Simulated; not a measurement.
# Cu2Bi2Ba2, PBE: a self-consistent calculation at fixed positions

Program: an electronic-structure code (development build), plane waves with its own PAW datasets. The cell is strained, with displaced atoms. It was generated, and needn't be a real material.

## Input

Lengths are in Å, energies in eV and positions fractional. Keys for the starting density, mixing and convergence are left out.

```yaml
crystal:
  lattice:
    - [4.734475, 0.025918, 0.028747]
    - [-2.344792, 4.166534, -0.042822]
    - [0.057409, -0.065601, 9.616946]
  atoms:
    - { symbol: Cu, position: [0.312715, 0.655649, 0.745506] }
    - { symbol: Cu, position: [0.70208, 0.356588, 0.249714] }
    - { symbol: Bi, position: [0.383676, 0.72303, 0.22331] }
    - { symbol: Bi, position: [0.715494, 0.3258, 0.75123] }
    - { symbol: Ba, position: [0.990641, 0.986332, 0.001526] }
    - { symbol: Ba, position: [0.988707, 0.994401, 0.496427] }
kpoints:
  mp_grid: { grid: [4, 4, 2], shift: [0.0, 0.0, 0.5] }
magnetization:
  spin_polarized: false
scf:
  occupations: { method: fermi_dirac }
  lower_state_search: "off"
hamiltonian:
  pseudopotentials: { kind: paw }
  xc: pbe
basis:
  ecutwfc: 420
```

## Result

- Free energy: -49945.3462 eV per cell, -8324.2244 eV per atom (its zero depends on the PAW datasets)
- Energy extrapolated to zero smearing: -49945.3240 eV per cell
- Valence electrons: 88
- k-points at the start of the run: 16
- Spin: not polarised

Electrons near each atom are the smooth valence density's integral over a sphere (radii in Å: Cu 1.40, Bi 1.40, Ba 1.40). The spheres may overlap, only waves up to 11 Å⁻¹ are summed, and the values aren't ionic charges.

| Atom | Electrons |
|---|---|
| Cu 1 | 18.40 |
| Cu 2 | 18.34 |
| Bi 3 | 12.98 |
| Bi 4 | 13.00 |
| Ba 5 | 7.39 |
| Ba 6 | 7.37 |

Long-wave Fourier components of the smooth valence density, as the integral over the cell of the density times exp(-iG·r), in electrons:

| h k l | d, Å | Re | Im |
|---|---|---|---|
| 0 0 1 | 9.616 | 1.98 | -0.09 |
| 0 0 2 | 4.808 | -43.9 | -4.47 |
| 0 1 0 | 4.179 | -15.2 | 2.44 |
| 1 0 0 | 4.139 | -10.5 | 4.49 |
| 1 -1 0 | 4.100 | -21.2 | 2.37 |
| 0 1 -1 | 3.852 | 7.12 | 3.53 |
| 0 1 1 | 3.814 | -7.35 | -0.64 |
| 1 0 1 | 3.807 | 12.7 | 2.95 |
| 1 0 -1 | 3.796 | -14.9 | -4.23 |
| 1 -1 1 | 3.795 | -12.6 | -1.70 |
| 1 -1 -1 | 3.748 | 11.3 | 2.97 |
| 0 0 3 | 3.205 | -3.00 | -1.34 |
| 0 1 -2 | 3.176 | 26.8 | -1.57 |
| 1 -1 2 | 3.147 | 37.6 | 0.54 |

This state isn't known to be the ground state.
